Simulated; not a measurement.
# Cr2Te2, LDA: a self-consistent calculation at fixed positions

Program: an electronic-structure code (development build), plane waves with its own PAW datasets. The cell is a known structure type with other elements put in, at an estimated volume. It was generated, and needn't be a real material.

## Input

Lengths are in Å, energies in eV and positions fractional. Keys for the starting density, mixing and convergence are left out.

```yaml
crystal:
  lattice:
    - [5.82252639, 2.91126319, 2.91126319]
    - [2.91126319, 5.82252639, 2.91126319]
    - [2.91126319, 2.91126319, 5.82252639]
  atoms:
    - { symbol: Cr, position: [0.0, 0.0, 0.0], spin: 4.0 }
    - { symbol: Cr, position: [0.5, 0.5, 0.5], spin: 4.0 }
    - { symbol: Te, position: [0.25, 0.25, 0.25] }
    - { symbol: Te, position: [0.75, 0.75, 0.75] }
kpoints:
  mp_grid: { grid: [5, 5, 5], shift: [0.0, 0.0, 0.0] }
magnetization:
  spin_polarized: true
scf:
  occupations: { method: fermi_dirac }
hamiltonian:
  pseudopotentials: { kind: paw }
  xc: lda
basis:
  ecutwfc: 420
```

## Result

- Free energy: -20298.9588 eV per cell, -5074.7397 eV per atom (its zero depends on the PAW datasets)
- Energy extrapolated to zero smearing: -20298.9242 eV per cell
- Valence electrons: 60
- k-points at the start of the run: 19
- Spin: collinear
- Total spin moment of the cell: about 8.0 μB

Electrons near each atom are the smooth valence density's integral over a sphere (radii in Å: Cr 1.40, Te 1.40). The spheres may overlap, only waves up to 11 Å⁻¹ are summed, and the values aren't ionic charges. The spin moments are the program's own, from other spheres that don't overlap.

| Atom | Electrons | Spin moment, μB |
|---|---|---|
| Cr 1 | 12.92 | 3.74 |
| Cr 2 | 12.92 | 3.74 |
| Te 3 | 14.17 | -0.10 |
| Te 4 | 14.17 | -0.10 |

Long-wave Fourier components of the smooth valence density, as its integral over the cell times exp(-iG·r), in electrons:

| h k l | d, Å | Re | Im |
|---|---|---|---|
| 0 1 1 | 3.362 | -0.57 | 0.00 |
| 1 0 1 | 3.362 | -0.57 | 0.00 |
| 1 1 0 | 3.362 | -0.57 | 0.00 |
| 2 2 2 | 3.362 | -0.57 | 0.00 |
| 1 1 2 | 2.911 | 36.6 | 0.00 |
| 1 2 1 | 2.911 | 36.6 | 0.00 |
| 2 1 1 | 2.911 | 36.6 | 0.00 |
| 0 1 -1 | 2.059 | 26.2 | 0.00 |
| 1 0 -1 | 2.059 | 26.2 | 0.00 |
| 1 -1 0 | 2.059 | 26.2 | 0.00 |
| 2 3 3 | 2.059 | 26.2 | 0.00 |
| 3 2 3 | 2.059 | 26.2 | 0.00 |
| 3 3 2 | 2.059 | 26.2 | 0.00 |
| 0 0 2 | 1.756 | 1.64 | 0.00 |

This state isn't known to be the ground state.
